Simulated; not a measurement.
# ReO6MnSr2, PBE +U: a self-consistent calculation at fixed positions

Program: an electronic-structure code (development build), plane waves with its own PAW datasets. The cell is a known structure type with other elements put in, at an estimated volume. It was generated, and needn't be a real material.

## Input

Lengths are in Å, energies in eV and positions fractional. Keys for the starting density, mixing and convergence are left out.

```yaml
crystal:
  lattice:
    - [0.0, 5.493111, 0.0]
    - [5.493111, 0.0, 0.0]
    - [2.746555, 2.746555, -3.906351]
  atoms:
    - { symbol: Re, position: [0.0, 0.0, 0.0], spin: 2.0 }
    - { symbol: O, position: [0.2466, 0.2466, 0.0] }
    - { symbol: O, position: [0.2466, 0.7534, 0.0] }
    - { symbol: O, position: [0.7534, 0.7534, 0.0] }
    - { symbol: O, position: [0.7534, 0.2466, 0.0] }
    - { symbol: Mn, position: [0.5, 0.5, 0.0], spin: -4.5 }
    - { symbol: O, position: [0.2471, 0.2471, 0.5058] }
    - { symbol: O, position: [0.7529, 0.7529, 0.4942] }
    - { symbol: Sr, position: [0.75, 0.25, 0.5] }
    - { symbol: Sr, position: [0.25, 0.75, 0.5] }
kpoints:
  mp_grid: { grid: [4, 4, 5], shift: [0.5, 0.5, 0.5] }
magnetization:
  spin_polarized: true
scf:
  occupations: { method: cold, width: 0.023 }
hamiltonian:
  pseudopotentials: { kind: paw }
  xc: pbe
  hubbard:
    projectors: all-electron-ortho-atomic
    sites:
      - { species: Mn, l: d, u_eff: 4.39 }
      - { species: Re, l: d, u_eff: 0.57 }
    double_counting: amf
basis:
  ecutwfc: 420
```

## Result

- Free energy: -25268.9486 eV per cell, -2526.8949 eV per atom (its zero depends on the PAW datasets)
- Energy extrapolated to zero smearing: -25268.9485 eV per cell
- Valence electrons: 86
- k-points at the start of the run: 40 (the crystal's symmetry wasn't imposed)
- Spin: collinear
- Total spin moment of the cell: about 0.0 μB

Electrons near each atom are the smooth valence density's integral over a sphere (radii in Å: Re 1.40, O 0.95, Mn 1.40, Sr 1.40). The spheres may overlap, only waves up to 11 Å⁻¹ are summed, and the values aren't ionic charges. The spin moments are the program's own, from other spheres that don't overlap.

| Atom | Electrons | Spin moment, μB |
|---|---|---|
| Re 1 | 14.76 | 0.38 |
| O 2 | 5.77 | 0.01 |
| O 3 | 5.78 | 0.01 |
| O 4 | 5.77 | 0.01 |
| O 5 | 5.78 | 0.01 |
| Mn 6 | 15.35 | -0.70 |
| O 7 | 5.77 | 0.03 |
| O 8 | 5.77 | 0.03 |
| Sr 9 | 8.06 | 0.01 |
| Sr 10 | 8.06 | 0.01 |

Long-wave Fourier components of the smooth valence density, as its integral over the cell times exp(-iG·r), in electrons:

| h k l | d, Å | Re | Im |
|---|---|---|---|
| 0 1 0 | 4.494 | -0.80 | 0.00 |
| 1 0 0 | 4.494 | -0.82 | 0.00 |
| 0 1 1 | 4.494 | -0.80 | 0.00 |
| 1 0 1 | 4.494 | -0.82 | 0.00 |
| 0 0 1 | 3.906 | 19.9 | 0.00 |
| 1 -1 0 | 3.884 | 20.0 | 0.00 |
| 1 1 1 | 3.884 | 20.0 | 0.00 |
| 1 1 0 | 2.754 | 16.9 | 0.00 |
| 1 -1 1 | 2.754 | 16.9 | 0.00 |
| 1 -1 -1 | 2.754 | 16.9 | 0.00 |
| 1 1 2 | 2.754 | 16.9 | 0.00 |
| 0 2 1 | 2.747 | 16.8 | 0.00 |
| 2 0 1 | 2.747 | 16.9 | 0.00 |
| 0 1 -1 | 2.353 | -2.92 | 0.00 |

This state isn't known to be the ground state.
